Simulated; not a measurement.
# Br4Se4, a composed functional: a self-consistent calculation at fixed positions

Program: an electronic-structure code (development build), plane waves with its own PAW datasets. The cell is a known structure type with other elements put in, at an estimated volume, with no exact symmetry. It was generated, and needn't be a real material.

## Input

Lengths are in Å, energies in eV and positions fractional. Keys for the starting density, mixing and convergence are left out.

```yaml
crystal:
  lattice:
    - [-14.20891203, -0.02983844, -0.16469717]
    - [0.0245104, -3.50929792, 2.727841]
    - [0.03952514, 3.47825155, 2.68765984]
  atoms:
    - { symbol: Br, position: [0.848029, 0.944344, 0.047043] }
    - { symbol: Br, position: [0.169171, 0.057347, 0.93403] }
    - { symbol: Br, position: [0.668578, 0.400253, 0.59666] }
    - { symbol: Br, position: [0.338354, 0.578109, 0.474795] }
    - { symbol: Se, position: [0.959341, 0.200609, 0.41248] }
    - { symbol: Se, position: [0.046591, 0.404455, 0.183923] }
    - { symbol: Se, position: [0.543431, 0.674652, 0.923102] }
    - { symbol: Se, position: [0.451541, 0.875668, 0.662532] }
kpoints:
  mp_grid: { grid: [2, 4, 4], shift: [0.0, 0.5, 0.0] }
magnetization:
  spin_polarized: false
scf:
  occupations: { method: fermi_dirac, width: 0.0487 }
  lower_state_search: "off"
hamiltonian:
  pseudopotentials: { kind: paw }
  xc: { exchange: r2scan, correlation: pbe }
basis:
  ecutwfc: 500
```

## Result

- Free energy: -33078.9338 eV per cell, -4134.8667 eV per atom (its zero depends on the PAW datasets)
- Energy extrapolated to zero smearing: -33078.9338 eV per cell
- Valence electrons: 92
- k-points at the start of the run: 16
- Spin: not polarised

Electrons near each atom are the smooth valence density's integral over a sphere (radii in Å: Br 1.40, Se 1.40). The spheres may overlap, only waves up to 11 Å⁻¹ are summed, and the values aren't ionic charges.

| Atom | Electrons |
|---|---|
| Br 1 | 6.11 |
| Br 2 | 6.06 |
| Br 3 | 6.04 |
| Br 4 | 6.33 |
| Se 5 | 15.52 |
| Se 6 | 15.46 |
| Se 7 | 15.22 |
| Se 8 | 15.56 |

Long-wave Fourier components of the smooth valence density, as its integral over the cell times exp(-iG·r), in electrons:

| h k l | d, Å | Re | Im |
|---|---|---|---|
| 1 0 0 | 14.206 | 0.43 | -1.24 |
| 2 0 0 | 7.103 | 38.7 | 0.52 |
| 3 0 0 | 4.735 | 0.99 | -0.91 |
| 0 1 0 | 4.304 | -2.56 | 0.39 |
| 0 0 1 | 4.256 | -0.70 | 0.84 |
| 1 -1 0 | 4.137 | -3.28 | 37.3 |
| 1 1 0 | 4.101 | 0.69 | -37.8 |
| 1 0 -1 | 4.101 | -1.63 | 35.4 |
| 1 0 1 | 4.053 | -2.03 | -32.7 |
| 2 -1 0 | 3.707 | 0.65 | 13.8 |
| 2 0 -1 | 3.685 | 0.50 | -14.2 |
| 2 1 0 | 3.655 | -6.03 | 15.9 |
| 2 0 1 | 3.617 | -2.00 | -19.5 |
| 4 0 0 | 3.551 | 12.0 | 1.23 |

This state isn't known to be the ground state.
